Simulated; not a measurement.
# F6Cs2OK, r2SCAN: a self-consistent calculation at fixed positions

Program: an electronic-structure code (development build), plane waves with its own PAW datasets. The cell is a known structure type with other elements put in, at an estimated volume. It was generated, and needn't be a real material.

## Input

Lengths are in Å, energies in eV and positions fractional. Keys for the starting density, mixing and convergence are left out.

```yaml
crystal:
  lattice:
    - [0.0, 6.082441, 0.0]
    - [6.082441, 0.0, 0.0]
    - [3.041221, 3.041221, -4.45857]
  atoms:
    - { symbol: F, position: [0.218, 0.218, 0.564] }
    - { symbol: F, position: [0.782, 0.782, 0.436] }
    - { symbol: F, position: [0.21, 0.21, 0.0] }
    - { symbol: F, position: [0.21, 0.79, 0.0] }
    - { symbol: F, position: [0.79, 0.79, 0.0] }
    - { symbol: F, position: [0.79, 0.21, 0.0] }
    - { symbol: Cs, position: [0.25, 0.75, 0.5] }
    - { symbol: Cs, position: [0.75, 0.25, 0.5] }
    - { symbol: O, position: [0.0, 0.0, 0.0] }
    - { symbol: K, position: [0.5, 0.5, 0.0] }
kpoints:
  mp_grid: { grid: [4, 4, 4], shift: [0.0, 0.0, 0.0] }
magnetization:
  spin_polarized: false
scf:
  occupations: { method: fermi_dirac }
  lower_state_search: "off"
hamiltonian:
  pseudopotentials: { kind: paw }
  xc: r2scan
basis:
  ecutwfc: 500
```

## Result

- Free energy: -18337.0232 eV per cell, -1833.7023 eV per atom (its zero depends on the PAW datasets)
- Energy extrapolated to zero smearing: -18336.9424 eV per cell
- Valence electrons: 75
- k-points at the start of the run: 13
- Spin: not polarised

Electrons near each atom are the smooth valence density's integral over a sphere (radii in Å: F 0.96, Cs 1.40, O 0.95, K 1.40). The spheres may overlap, only waves up to 11 Å⁻¹ are summed, and the values aren't ionic charges.

| Atom | Electrons |
|---|---|
| F 1 | 6.63 |
| F 2 | 6.63 |
| F 3 | 6.60 |
| F 4 | 6.60 |
| F 5 | 6.60 |
| F 6 | 6.60 |
| Cs 7 | 6.71 |
| Cs 8 | 6.71 |
| O 9 | 5.04 |
| K 10 | 7.92 |

Long-wave Fourier components of the smooth valence density, as its integral over the cell times exp(-iG·r), in electrons:

| h k l | d, Å | Re | Im |
|---|---|---|---|
| 0 1 0 | 5.025 | 7.17 | 0.00 |
| 1 0 0 | 5.025 | 7.17 | 0.00 |
| 0 1 1 | 5.025 | 7.17 | 0.00 |
| 1 0 1 | 5.025 | 7.17 | 0.00 |
| 0 0 1 | 4.459 | 14.3 | 0.00 |
| 1 1 1 | 4.301 | 15.3 | 0.00 |
| 1 -1 0 | 4.301 | 15.3 | 0.00 |
| 1 1 0 | 3.095 | 6.59 | 0.00 |
| 1 1 2 | 3.095 | 6.59 | 0.00 |
| 1 -1 1 | 3.095 | 6.59 | 0.00 |
| 1 -1 -1 | 3.095 | 6.59 | 0.00 |
| 0 2 1 | 3.041 | 7.09 | 0.00 |
| 2 0 1 | 3.041 | 7.09 | 0.00 |
| 0 1 2 | 2.671 | -1.68 | 0.00 |

This state isn't known to be the ground state.
